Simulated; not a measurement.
# Sr4Mo2Cr2O12, PBE +U: a self-consistent calculation at fixed positions

Program: an electronic-structure code (development build), plane waves with its own PAW datasets. The cell is a known structure type with other elements put in, at an estimated volume. It was generated, and needn't be a real material.

## Input

Lengths are in Å, energies in eV and positions fractional. Keys for the starting density, mixing and convergence are left out.

```yaml
crystal:
  lattice:
    - [5.53805231, 5.53805231, 0.0]
    - [-5.53805231, 5.53805231, 0.0]
    - [2.76902566, 2.76902566, -3.92912586]
  atoms:
    - { symbol: Sr, position: [0.0, 0.75, 0.5] }
    - { symbol: Sr, position: [0.5, 0.25, 0.5] }
    - { symbol: Sr, position: [0.0, 0.25, 0.5] }
    - { symbol: Sr, position: [0.5, 0.75, 0.5] }
    - { symbol: Mo, position: [0.0, 0.5, 0.0] }
    - { symbol: Mo, position: [0.5, 0.0, 0.0] }
    - { symbol: Cr, position: [0.0, 0.0, 0.0] }
    - { symbol: Cr, position: [0.5, 0.5, 0.0] }
    - { symbol: O, position: [0.235, 0.0, 0.53] }
    - { symbol: O, position: [0.735, 0.5, 0.53] }
    - { symbol: O, position: [0.265, 0.5, 0.47] }
    - { symbol: O, position: [0.765, 0.0, 0.47] }
    - { symbol: O, position: [0.248, 0.0, 0.0] }
    - { symbol: O, position: [0.748, 0.5, 0.0] }
    - { symbol: O, position: [0.0, 0.248, 0.0] }
    - { symbol: O, position: [0.5, 0.748, 0.0] }
    - { symbol: O, position: [0.252, 0.5, 0.0] }
    - { symbol: O, position: [0.752, 0.0, 0.0] }
    - { symbol: O, position: [0.0, 0.752, 0.0] }
    - { symbol: O, position: [0.5, 0.252, 0.0] }
kpoints:
  mp_grid: { grid: [3, 3, 5], shift: [0.5, 0.0, 0.0] }
magnetization:
  spin_polarized: true
scf:
  occupations: { method: fermi_dirac }
hamiltonian:
  pseudopotentials: { kind: paw }
  xc: pbe
  hubbard: { projectors: atomic, sites: [{ species: Cr, l: d, u_eff: 6.61 }] }
basis:
  ecutwfc: 420
```

## Result

- Free energy: -37661.5539 eV per cell, -1883.0777 eV per atom (its zero depends on the PAW datasets)
- Energy extrapolated to zero smearing: -37661.4680 eV per cell
- Valence electrons: 168
- k-points at the start of the run: 16
- Spin: collinear
- Total spin moment of the cell: about 4.0 μB

Electrons near each atom are the smooth valence density's integral over a sphere (radii in Å: Sr 1.40, Mo 1.40, Cr 1.40, O 0.95). The spheres may overlap, only waves up to 11 Å⁻¹ are summed, and the values aren't ionic charges. The spin moments are the program's own, from other spheres that don't overlap.

| Atom | Electrons | Spin moment, μB |
|---|---|---|
| Sr 1 | 8.05 | 0.00 |
| Sr 2 | 8.05 | 0.00 |
| Sr 3 | 8.05 | 0.00 |
| Sr 4 | 8.05 | 0.00 |
| Mo 5 | 13.19 | -0.45 |
| Mo 6 | 13.19 | -0.45 |
| Cr 7 | 14.77 | 2.24 |
| Cr 8 | 14.77 | 2.24 |
| O 9 | 5.74 | -0.01 |
| O 10 | 5.74 | -0.01 |
| O 11 | 5.74 | -0.01 |
| O 12 | 5.74 | -0.01 |
| O 13 | 5.74 | -0.03 |
| O 14 | 5.74 | -0.03 |
| O 15 | 5.74 | -0.03 |
| O 16 | 5.74 | -0.03 |
| O 17 | 5.74 | -0.03 |
| O 18 | 5.74 | -0.03 |
| O 19 | 5.74 | -0.03 |
| O 20 | 5.74 | -0.03 |

Long-wave Fourier components of the smooth valence density, as its integral over the cell times exp(-iG·r), in electrons:

| h k l | d, Å | Re | Im |
|---|---|---|---|
| 1 1 0 | 4.527 | 4.66 | 0.00 |
| 1 1 1 | 4.527 | 4.66 | 0.00 |
| 1 -1 0 | 4.527 | 4.66 | 0.00 |
| 1 -1 1 | 4.527 | 4.66 | 0.00 |
| 0 0 1 | 3.929 | 36.7 | 0.00 |
| 0 2 0 | 3.916 | 36.5 | 0.00 |
| 2 0 1 | 3.916 | 36.6 | 0.00 |
| 0 2 1 | 2.774 | 31.4 | 0.00 |
| 0 2 -1 | 2.774 | 31.4 | 0.00 |
| 2 0 0 | 2.774 | 31.4 | 0.00 |
| 2 0 2 | 2.774 | 31.4 | 0.00 |
| 2 2 1 | 2.769 | 31.1 | 0.00 |
| 2 -2 1 | 2.769 | 31.1 | 0.00 |
| 1 1 2 | 2.368 | 0.39 | 0.00 |

This state isn't known to be the ground state.
